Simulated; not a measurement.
# SnAuY, PBE with spin-orbit coupling: a self-consistent calculation at fixed positions

Program: an electronic-structure code (development build), plane waves with its own PAW datasets. The cell is a known structure type with other elements put in, at an estimated volume. It was generated, and needn't be a real material.

## Input

Lengths are in Å, energies in eV and positions fractional. Keys for the starting density, mixing and convergence are left out.

```yaml
crystal:
  lattice:
    - [0.0, 3.313217, 3.313217]
    - [3.313217, 0.0, 3.313217]
    - [3.313217, 3.313217, 0.0]
  atoms:
    - { symbol: Sn, position: [0.0, 0.0, 0.0] }
    - { symbol: Au, position: [0.75, 0.75, 0.75] }
    - { symbol: "Y", position: [0.5, 0.5, 0.5] }
kpoints:
  mp_grid: { grid: [5, 5, 5], shift: [0.0, 0.0, 0.0] }
magnetization:
  noncollinear: true
  spin_orbit: true
scf:
  occupations: { method: gaussian, width: 0.0151 }
hamiltonian:
  pseudopotentials: { kind: paw_fr }
  xc: pbe
basis:
  ecutwfc: 420
```

## Result

- Free energy: -23065.1903 eV per cell, -7688.3968 eV per atom (its zero depends on the PAW datasets)
- Energy extrapolated to zero smearing: -23065.1901 eV per cell
- Valence electrons: 44
- k-points at the start of the run: 10
- Spin: spinor wavefunctions, with every site's spin moment under 0.01 μB

Electrons near each atom are the smooth valence density's integral over a sphere (radii in Å: Sn 1.40, Au 1.40, Y 1.40). The spheres may overlap, only waves up to 11 Å⁻¹ are summed, and the values aren't ionic charges.

| Atom | Electrons |
|---|---|
| Sn 1 | 12.34 |
| Au 2 | 18.06 |
| Y 3 | 8.94 |

Long-wave Fourier components of the smooth valence density, as the integral over the cell of the density times exp(-iG·r), in electrons:

| h k l | d, Å | Re | Im |
|---|---|---|---|
| 1 1 1 | 3.826 | 3.13 | -14.0 |
| 0 0 1 | 3.826 | 3.13 | 14.0 |
| 0 1 0 | 3.826 | 3.13 | 14.0 |
| 1 0 0 | 3.826 | 3.13 | 14.0 |
| 0 1 1 | 3.313 | 1.99 | 0.00 |
| 1 0 1 | 3.313 | 1.99 | 0.00 |
| 1 1 0 | 3.313 | 1.99 | 0.00 |
| 1 1 2 | 2.343 | 18.9 | 0.00 |
| 1 -1 0 | 2.343 | 18.9 | 0.00 |
| 0 1 -1 | 2.343 | 18.9 | 0.00 |
| 1 0 -1 | 2.343 | 18.9 | 0.00 |
| 1 2 1 | 2.343 | 18.9 | 0.00 |
| 2 1 1 | 2.343 | 18.9 | 0.00 |
| 0 2 1 | 1.998 | 2.34 | -6.86 |

This state isn't known to be the ground state.
